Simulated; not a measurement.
# NaPb3DyPd3, PBE: a self-consistent calculation at fixed positions

Program: an electronic-structure code (development build), plane waves with its own PAW datasets. The cell is a stack of two films. It was generated, and needn't be a real material.

## Input

Lengths are in Å, energies in eV and positions fractional. Keys for the starting density, mixing and convergence are left out.

```yaml
crystal:
  lattice:
    - [4.492426, 0.004196, -0.017504]
    - [0.004196, 4.462024, 0.003269]
    - [-0.039244, 0.007329, 10.006622]
  atoms:
    - { symbol: Na, position: [0.546374, 0.189521, 0.157649], spin: 0.0 }
    - { symbol: Pb, position: [0.97855, 0.714856, 0.148767], spin: 0.0 }
    - { symbol: Pb, position: [0.458122, 0.613982, 0.434571], spin: 0.0 }
    - { symbol: Pb, position: [0.011043, 0.227034, 0.42319], spin: 0.0 }
    - { symbol: Dy, position: [0.877082, 0.528466, 0.69086], spin: 5.0 }
    - { symbol: Pd, position: [0.378523, 0.002292, 0.700012], spin: 1.0 }
    - { symbol: Pd, position: [0.85024, 0.022811, 0.872712], spin: 1.0 }
    - { symbol: Pd, position: [0.416237, 0.594967, 0.900251], spin: 1.0 }
kpoints:
  mp_grid: { grid: [4, 4, 2], shift: [0.5, 0.5, 0.0] }
magnetization:
  spin_polarized: true
scf:
  occupations: { method: fermi_dirac }
hamiltonian:
  pseudopotentials: { kind: paw }
  xc: pbe
basis:
  ecutwfc: 420
```

## Result

- Free energy: -68729.9879 eV per cell, -8591.2485 eV per atom (its zero depends on the PAW datasets)
- Energy extrapolated to zero smearing: -68729.8373 eV per cell
- Valence electrons: 125
- k-points at the start of the run: 16
- Spin: collinear
- Total spin moment of the cell: about 4.7 μB

Electrons near each atom are the smooth valence density's integral over a sphere (radii in Å: Na 1.40, Pb 1.40, Dy 1.40, Pd 1.40). The spheres may overlap, only waves up to 11 Å⁻¹ are summed, and the values aren't ionic charges. The spin moments are the program's own, from other spheres that don't overlap.

| Atom | Electrons | Spin moment, μB |
|---|---|---|
| Na 1 | 8.33 | 0.00 |
| Pb 2 | 11.95 | 0.00 |
| Pb 3 | 12.14 | 0.00 |
| Pb 4 | 12.16 | 0.00 |
| Dy 5 | 17.81 | 4.65 |
| Pd 6 | 17.17 | 0.00 |
| Pd 7 | 17.16 | 0.00 |
| Pd 8 | 17.09 | 0.00 |

Long-wave Fourier components of the smooth valence density, as its integral over the cell times exp(-iG·r), in electrons:

| h k l | d, Å | Re | Im |
|---|---|---|---|
| 0 0 1 | 10.006 | 2.75 | 27.6 |
| 0 0 2 | 5.003 | -12.8 | 9.18 |
| 1 0 0 | 4.492 | -0.25 | 5.48 |
| 0 1 0 | 4.462 | -3.99 | 8.24 |
| 1 0 -1 | 4.110 | -0.02 | 9.69 |
| 1 0 1 | 4.086 | -6.07 | 2.80 |
| 0 1 1 | 4.077 | 1.40 | 13.1 |
| 0 1 -1 | 4.073 | 12.6 | 4.10 |
| 1 0 -2 | 3.356 | -5.97 | -0.13 |
| 0 0 3 | 3.336 | -9.19 | -12.7 |
| 0 1 2 | 3.333 | -6.95 | -0.27 |
| 1 0 2 | 3.330 | -1.90 | -9.97 |
| 0 1 -2 | 3.328 | -9.21 | -0.10 |
| 1 1 0 | 3.169 | 5.23 | -4.99 |

This state isn't known to be the ground state. An open f shell has many self-consistent states, and a run often ends in a higher one.
